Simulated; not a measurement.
# Pd4Eu2, PBE: a self-consistent calculation at fixed positions

Program: an electronic-structure code (development build), plane waves with its own PAW datasets. The cell is a known structure type with other elements put in, then strained and with its atoms displaced. It was generated, and needn't be a real material.

## Input

Lengths are in Å, energies in eV and positions fractional. Keys for the starting density, mixing and convergence are left out.

```yaml
crystal:
  lattice:
    - [-2.226406, 3.470642, 3.81532]
    - [4.492657, 0.017465, 0.007192]
    - [2.253904, 3.477971, -3.806024]
  atoms:
    - { symbol: Pd, position: [0.228502, 0.182921, 0.889454] }
    - { symbol: Pd, position: [0.60142, 0.165319, 0.265072] }
    - { symbol: Pd, position: [0.769675, 0.828139, 0.112993] }
    - { symbol: Pd, position: [0.392636, 0.843855, 0.736299] }
    - { symbol: Eu, position: [0.79468, 0.550747, 0.707365] }
    - { symbol: Eu, position: [0.210195, 0.462969, 0.28307] }
kpoints:
  mp_grid: { grid: [4, 5, 4], shift: [0.5, 0.0, 0.0] }
magnetization:
  spin_polarized: false
scf:
  occupations: { method: fermi_dirac }
  lower_state_search: "off"
hamiltonian:
  pseudopotentials: { kind: paw }
  xc: pbe
basis:
  ecutwfc: 420
```

## Result

- Free energy: -45414.6405 eV per cell, -7569.1068 eV per atom (its zero depends on the PAW datasets)
- Energy extrapolated to zero smearing: -45413.7656 eV per cell
- Valence electrons: 106
- k-points at the start of the run: 40
- Spin: not polarised

Electrons near each atom are the smooth valence density's integral over a sphere (radii in Å: Pd 1.40, Eu 1.40). The spheres may overlap, only waves up to 11 Å⁻¹ are summed, and the values aren't ionic charges.

| Atom | Electrons |
|---|---|
| Pd 1 | 17.45 |
| Pd 2 | 17.43 |
| Pd 3 | 17.44 |
| Pd 4 | 17.43 |
| Eu 5 | 14.74 |
| Eu 6 | 14.76 |

Long-wave Fourier components of the smooth valence density, as its integral over the cell times exp(-iG·r), in electrons:

| h k l | d, Å | Re | Im |
|---|---|---|---|
| 1 0 0 | 5.144 | -13.3 | -0.55 |
| 0 0 1 | 5.130 | 14.4 | -0.36 |
| 0 1 0 | 3.877 | 4.33 | 0.13 |
| 1 -1 -1 | 3.866 | 3.28 | 1.35 |
| 1 0 -1 | 3.814 | -9.18 | -1.46 |
| 0 1 1 | 3.786 | -0.21 | -0.24 |
| 1 -1 0 | 3.759 | 0.48 | -0.16 |
| 1 0 1 | 3.474 | 15.1 | -0.10 |
| 1 1 0 | 2.693 | -24.5 | 1.01 |
| 1 -1 -2 | 2.682 | 22.4 | 0.58 |
| 0 1 -1 | 2.679 | 20.0 | -0.89 |
| 2 -1 -1 | 2.676 | -20.1 | -0.43 |
| 1 1 1 | 2.598 | 30.3 | -0.53 |
| 0 1 2 | 2.591 | 28.2 | -0.42 |

This state isn't known to be the ground state.
